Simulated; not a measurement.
# Se10Ge2, BLYP with spin-orbit coupling: a self-consistent calculation at fixed positions

Program: an electronic-structure code (development build), plane waves with its own PAW datasets. The cell is a known structure type with other elements put in, at an estimated volume. It was generated, and needn't be a real material.

## Input

Lengths are in Å, energies in eV and positions fractional. Keys for the starting density, mixing and convergence are left out.

```yaml
crystal:
  lattice:
    - [3.617037, 6.264891, 0.0]
    - [-3.617037, 6.264891, 0.0]
    - [0.0, 0.0, 7.736305]
  atoms:
    - { symbol: Se, position: [0.3333, 0.3334, 0.542] }
    - { symbol: Se, position: [0.6666, 0.6667, 0.042] }
    - { symbol: Se, position: [0.3333, 0.3334, 0.958] }
    - { symbol: Se, position: [0.6667, 0.6667, 0.458] }
    - { symbol: Ge, position: [0.3333, 0.3334, 0.25] }
    - { symbol: Ge, position: [0.6666, 0.6667, 0.75] }
    - { symbol: Se, position: [0.157, 0.157, 0.25] }
    - { symbol: Se, position: [0.843, 0.314, 0.75] }
    - { symbol: Se, position: [0.686, 0.157, 0.25] }
    - { symbol: Se, position: [0.843, 0.843, 0.75] }
    - { symbol: Se, position: [0.157, 0.686, 0.25] }
    - { symbol: Se, position: [0.314, 0.843, 0.75] }
kpoints:
  mp_grid: { grid: [3, 3, 3], shift: [0.0, 0.0, 0.5] }
magnetization:
  noncollinear: true
  spin_orbit: true
scf:
  occupations: { method: fermi_dirac }
hamiltonian:
  pseudopotentials: { kind: paw_fr }
  xc: blyp
basis:
  ecutwfc: 420
```

## Result

- Free energy: -63403.5014 eV per cell, -5283.6251 eV per atom (its zero depends on the PAW datasets)
- Energy extrapolated to zero smearing: -63403.1979 eV per cell
- Valence electrons: 188
- k-points at the start of the run: 14
- Spin: spinor wavefunctions, with every site's spin moment under 0.01 μB

Electrons near each atom are the smooth valence density's integral over a sphere (radii in Å: Se 1.40, Ge 1.40). The spheres may overlap, only waves up to 11 Å⁻¹ are summed, and the values aren't ionic charges.

| Atom | Electrons |
|---|---|
| Se 1 | 14.81 |
| Se 2 | 14.81 |
| Se 3 | 14.81 |
| Se 4 | 14.81 |
| Ge 5 | 13.98 |
| Ge 6 | 13.98 |
| Se 7 | 14.90 |
| Se 8 | 14.90 |
| Se 9 | 14.90 |
| Se 10 | 14.90 |
| Se 11 | 14.90 |
| Se 12 | 14.90 |

Long-wave Fourier components of the smooth valence density, as its integral over the cell times exp(-iG·r), in electrons:

| h k l | d, Å | Re | Im |
|---|---|---|---|
| 0 1 0 | 6.265 | -20.9 | 0.01 |
| 1 0 0 | 6.265 | -20.9 | -0.01 |
| 1 1 0 | 6.265 | -20.9 | 0.00 |
| 0 1 1 | 4.869 | -28.4 | 0.00 |
| 0 1 -1 | 4.869 | 28.4 | 0.00 |
| 1 0 1 | 4.869 | -28.4 | -0.01 |
| 1 0 -1 | 4.869 | 28.4 | 0.00 |
| 1 1 1 | 4.869 | 28.4 | 0.00 |
| 1 1 -1 | 4.869 | -28.4 | -0.01 |
| 0 0 2 | 3.868 | -53.6 | 0.00 |
| 1 -1 0 | 3.617 | 45.7 | 0.04 |
| 1 2 0 | 3.617 | 45.7 | -0.03 |
| 2 1 0 | 3.617 | 45.7 | 0.01 |
| 0 1 2 | 3.291 | -25.9 | 0.00 |

This state isn't known to be the ground state.
